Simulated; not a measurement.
# O4Hg2Sc4, a composed functional: a self-consistent calculation at fixed positions

Program: an electronic-structure code (development build), plane waves with its own PAW datasets. The cell is a known structure type with other elements put in, then strained and with its atoms displaced. It was generated, and needn't be a real material.

## Input

Lengths are in Å, energies in eV and positions fractional. Keys for the starting density, mixing and convergence are left out.

```yaml
crystal:
  lattice:
    - [1.844826, 3.193414, 0.005674]
    - [-1.876479, 3.211689, -0.011343]
    - [0.060529, -0.011642, 13.248589]
  atoms:
    - { symbol: O, position: [0.353893, 0.308342, 0.082006] }
    - { symbol: O, position: [0.693645, 0.68239, 0.567387] }
    - { symbol: O, position: [0.36527, 0.321365, 0.437792] }
    - { symbol: O, position: [0.71822, 0.616314, 0.960361] }
    - { symbol: Hg, position: [0.98677, 0.986388, 0.245449] }
    - { symbol: Hg, position: [0.995205, 0.987235, 0.741164] }
    - { symbol: Sc, position: [0.389355, 0.283972, 0.887277] }
    - { symbol: Sc, position: [0.653759, 0.696111, 0.36556] }
    - { symbol: Sc, position: [0.301494, 0.344235, 0.606197] }
    - { symbol: Sc, position: [0.675866, 0.598517, 0.106591] }
kpoints:
  mp_grid: { grid: [6, 6, 2], shift: [0.0, 0.0, 0.5] }
magnetization:
  spin_polarized: false
scf:
  occupations: { method: fermi_dirac }
  lower_state_search: "off"
hamiltonian:
  pseudopotentials: { kind: paw }
  xc: { exchange: { rpw86: 0.18, rpbe: 0.82 }, correlation: pbe }
basis:
  ecutwfc: 420
```

## Result

- Free energy: -38539.9077 eV per cell, -3853.9908 eV per atom (its zero depends on the PAW datasets)
- Energy extrapolated to zero smearing: -38539.8183 eV per cell
- Valence electrons: 108
- k-points at the start of the run: 36
- Spin: not polarised

Electrons near each atom are the smooth valence density's integral over a sphere (radii in Å: O 0.95, Hg 1.40, Sc 1.40). The spheres may overlap, only waves up to 11 Å⁻¹ are summed, and the values aren't ionic charges.

| Atom | Electrons |
|---|---|
| O 1 | 5.67 |
| O 2 | 5.63 |
| O 3 | 5.59 |
| O 4 | 5.67 |
| Hg 5 | 18.88 |
| Hg 6 | 18.80 |
| Sc 7 | 9.41 |
| Sc 8 | 9.60 |
| Sc 9 | 9.75 |
| Sc 10 | 10.08 |

Long-wave Fourier components of the smooth valence density, as its integral over the cell times exp(-iG·r), in electrons:

| h k l | d, Å | Re | Im |
|---|---|---|---|
| 0 0 1 | 13.248 | 0.46 | -2.35 |
| 0 0 2 | 6.624 | -15.3 | -5.13 |
| 0 0 3 | 4.416 | 4.00 | 0.91 |
| 0 0 4 | 3.312 | 1.40 | -1.39 |
| 0 1 0 | 3.231 | 4.15 | -0.90 |
| 1 0 0 | 3.204 | 3.58 | 4.19 |
| 1 1 0 | 3.202 | 3.80 | 3.83 |
| 0 1 -1 | 3.146 | -10.8 | -4.24 |
| 0 1 1 | 3.133 | 5.75 | -0.69 |
| 1 0 1 | 3.119 | 7.35 | 4.96 |
| 1 1 -1 | 3.114 | 10.7 | -1.83 |
| 1 1 1 | 3.112 | -5.70 | -3.53 |
| 1 0 -1 | 3.109 | -10.1 | 1.34 |
| 0 1 -2 | 2.914 | -32.1 | -6.44 |

This state isn't known to be the ground state.
